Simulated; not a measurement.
# GeZn, a composed functional: a self-consistent calculation at fixed positions

Program: an electronic-structure code (development build), plane waves with its own PAW datasets. The cell is a known structure type with other elements put in, at an estimated volume. It was generated, and needn't be a real material.

## Input

Lengths are in Å, energies in eV and positions fractional. Keys for the starting density, mixing and convergence are left out.

```yaml
crystal:
  lattice:
    - [3.219702, 0.0, 0.0]
    - [0.0, 3.219702, 0.0]
    - [0.0, 0.0, 3.219702]
  atoms:
    - { symbol: Ge, position: [0.5, 0.5, 0.5] }
    - { symbol: Zn, position: [0.0, 0.0, 0.0] }
kpoints:
  mp_grid: { grid: [6, 6, 6], shift: [0.5, 0.5, 0.5] }
magnetization:
  spin_polarized: false
scf:
  occupations: { method: fermi_dirac }
  lower_state_search: "off"
hamiltonian:
  pseudopotentials: { kind: paw }
  xc: { exchange: r2scan, correlation: pbesol }
basis:
  ecutwfc: 500
```

## Result

- Free energy: -7637.9848 eV per cell, -3818.9924 eV per atom (its zero depends on the PAW datasets)
- Energy extrapolated to zero smearing: -7637.9705 eV per cell
- Valence electrons: 26
- k-points at the start of the run: 10
- Spin: not polarised

Electrons near each atom are the smooth valence density's integral over a sphere (radii in Å: Ge 1.40, Zn 1.40). The spheres may overlap, only waves up to 11 Å⁻¹ are summed, and the values aren't ionic charges.

| Atom | Electrons |
|---|---|
| Ge 1 | 12.80 |
| Zn 2 | 11.21 |

Long-wave Fourier components of the smooth valence density, as its integral over the cell times exp(-iG·r), in electrons:

| h k l | d, Å | Re | Im |
|---|---|---|---|
| 0 0 1 | 3.220 | -1.28 | 0.00 |
| 0 1 0 | 3.220 | -1.28 | 0.00 |
| 1 0 0 | 3.220 | -1.28 | 0.00 |
| 0 1 1 | 2.277 | 15.1 | 0.00 |
| 0 1 -1 | 2.277 | 15.1 | 0.00 |
| 1 0 1 | 2.277 | 15.1 | 0.00 |
| 1 0 -1 | 2.277 | 15.1 | 0.00 |
| 1 1 0 | 2.277 | 15.1 | 0.00 |
| 1 -1 0 | 2.277 | 15.1 | 0.00 |
| 1 1 1 | 1.859 | -0.84 | 0.00 |
| 1 1 -1 | 1.859 | -0.84 | 0.00 |
| 1 -1 1 | 1.859 | -0.84 | 0.00 |
| 1 -1 -1 | 1.859 | -0.84 | 0.00 |
| 0 0 2 | 1.610 | 11.3 | 0.00 |

This state isn't known to be the ground state.
